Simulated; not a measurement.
# H5Er2O6, PBE: a self-consistent calculation at fixed positions

Program: an electronic-structure code (development build), plane waves with its own PAW datasets. The cell is a crystal's, with a point defect. It was generated, and needn't be a real material.

## Input

Lengths are in Å, energies in eV and positions fractional. Keys for the starting density, mixing and convergence are left out.

```yaml
crystal:
  lattice:
    - [6.378512, 0.072221, 0.094063]
    - [-3.12671, 5.437268, 0.013158]
    - [0.053141, 0.039265, 3.580695]
  atoms:
    - { symbol: H, position: [0.082493, 0.223558, 0.746525] }
    - { symbol: H, position: [0.852032, 0.083005, 0.25063] }
    - { symbol: H, position: [0.786169, 0.859308, 0.713795] }
    - { symbol: H, position: [0.909503, 0.755014, 0.263386] }
    - { symbol: H, position: [0.117852, 0.901733, 0.738165] }
    - { symbol: Er, position: [0.331361, 0.662172, 0.273652] }
    - { symbol: Er, position: [0.660094, 0.344719, 0.711322] }
    - { symbol: O, position: [0.399751, 0.307256, 0.265035] }
    - { symbol: O, position: [0.079477, 0.384755, 0.758502] }
    - { symbol: O, position: [0.700726, 0.085258, 0.22449] }
    - { symbol: O, position: [0.602072, 0.681461, 0.779737] }
    - { symbol: O, position: [0.933807, 0.589125, 0.256796] }
    - { symbol: O, position: [0.303603, 0.905236, 0.748379] }
kpoints:
  mp_grid: { grid: [3, 4, 5], shift: [0.5, 0.5, 0.0] }
magnetization:
  spin_polarized: false
scf:
  occupations: { method: fermi_dirac }
  lower_state_search: "off"
hamiltonian:
  pseudopotentials: { kind: paw }
  xc: pbe
basis:
  ecutwfc: 420
```

## Result

- Free energy: -27660.3730 eV per cell, -2127.7210 eV per atom (its zero depends on the PAW datasets)
- Energy extrapolated to zero smearing: -27659.7718 eV per cell
- Valence electrons: 85
- k-points at the start of the run: 30
- Spin: not polarised

Electrons near each atom are the smooth valence density's integral over a sphere (radii in Å: H 0.66, Er 1.40, O 0.95). The spheres may overlap, only waves up to 11 Å⁻¹ are summed, and the values aren't ionic charges.

| Atom | Electrons |
|---|---|
| H 1 | 0.93 |
| H 2 | 1.03 |
| H 3 | 0.68 |
| H 4 | 0.75 |
| H 5 | 0.68 |
| Er 6 | 19.85 |
| Er 7 | 19.87 |
| O 8 | 5.48 |
| O 9 | 5.74 |
| O 10 | 5.78 |
| O 11 | 5.65 |
| O 12 | 5.69 |
| O 13 | 5.62 |

Long-wave Fourier components of the smooth valence density, as its integral over the cell times exp(-iG·r), in electrons:

| h k l | d, Å | Re | Im |
|---|---|---|---|
| 1 0 0 | 5.563 | -19.4 | 0.02 |
| 0 1 0 | 5.471 | -22.3 | 0.43 |
| 1 -1 0 | 5.456 | -19.0 | 0.11 |
| 0 0 1 | 3.579 | -5.21 | 0.20 |
| 1 1 0 | 3.197 | 21.0 | 0.24 |
| 2 -1 0 | 3.188 | 17.2 | 3.27 |
| 1 -2 0 | 3.136 | 19.2 | 2.86 |
| 1 0 1 | 3.061 | -14.2 | -0.39 |
| 0 1 1 | 3.025 | 19.7 | 1.43 |
| 1 -1 1 | 3.012 | 20.7 | 5.59 |
| 1 -1 -1 | 2.973 | -16.1 | 0.14 |
| 0 1 -1 | 2.966 | -12.8 | 1.41 |
| 1 0 -1 | 2.961 | 18.5 | 0.64 |
| 2 0 0 | 2.781 | -12.4 | -0.92 |

This state isn't known to be the ground state.
